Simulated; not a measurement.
# Ga4La2, PBE: a self-consistent calculation at fixed positions

Program: an electronic-structure code (development build), plane waves with its own PAW datasets. The cell is strained, with displaced atoms. It was generated, and needn't be a real material.

## Input

Lengths are in Å, energies in eV and positions fractional. Keys for the starting density, mixing and convergence are left out.

```yaml
crystal:
  lattice:
    - [4.360933, 0.096183, -4.367027]
    - [-2.139933, 3.768584, -0.041834]
    - [4.380708, 0.008843, 4.386372]
  atoms:
    - { symbol: Ga, position: [0.410766, 0.659817, 0.910663] }
    - { symbol: Ga, position: [0.911817, 0.664807, 0.405459] }
    - { symbol: Ga, position: [0.07934, 0.329484, 0.588091] }
    - { symbol: Ga, position: [0.590958, 0.342413, 0.094691] }
    - { symbol: La, position: [0.005081, 0.009108, 0.003616] }
    - { symbol: La, position: [0.508239, 0.002061, 0.502777] }
kpoints:
  mp_grid: { grid: [3, 5, 3], shift: [0.0, 0.5, 0.5] }
magnetization:
  spin_polarized: false
scf:
  occupations: { method: fermi_dirac, width: 0.1171 }
  lower_state_search: "off"
hamiltonian:
  pseudopotentials: { kind: paw }
  xc: pbe
basis:
  ecutwfc: 420
```

## Result

- Free energy: -27636.4383 eV per cell, -4606.0730 eV per atom (its zero depends on the PAW datasets)
- Energy extrapolated to zero smearing: -27636.3567 eV per cell
- Valence electrons: 74
- k-points at the start of the run: 23
- Spin: not polarised

Electrons near each atom are the smooth valence density's integral over a sphere (radii in Å: Ga 1.40, La 1.40). The spheres may overlap, only waves up to 11 Å⁻¹ are summed, and the values aren't ionic charges.

| Atom | Electrons |
|---|---|
| Ga 1 | 12.14 |
| Ga 2 | 12.19 |
| Ga 3 | 12.15 |
| Ga 4 | 12.17 |
| La 5 | 8.18 |
| La 6 | 8.18 |

Long-wave Fourier components of the smooth valence density, as its integral over the cell times exp(-iG·r), in electrons:

| h k l | d, Å | Re | Im |
|---|---|---|---|
| 1 0 0 | 5.778 | 0.48 | 0.83 |
| 0 0 1 | 5.745 | -0.05 | -0.77 |
| 1 0 -1 | 4.376 | -29.9 | -0.70 |
| 0 1 -1 | 3.913 | -1.09 | -0.22 |
| 1 -1 0 | 3.853 | 0.34 | 0.37 |
| 1 0 1 | 3.827 | -6.61 | -0.96 |
| 0 1 0 | 3.793 | -10.1 | -0.50 |
| 1 -1 1 | 3.748 | -11.3 | -0.47 |
| 1 1 -1 | 2.895 | 24.9 | -0.17 |
| 2 0 0 | 2.889 | 23.7 | -0.20 |
| 0 0 2 | 2.872 | 21.7 | -0.23 |
| 0 1 -2 | 2.866 | 27.5 | 0.06 |
| 1 -1 -1 | 2.839 | 26.3 | 0.17 |
| 2 -1 0 | 2.827 | 25.3 | -0.03 |

This state isn't known to be the ground state.
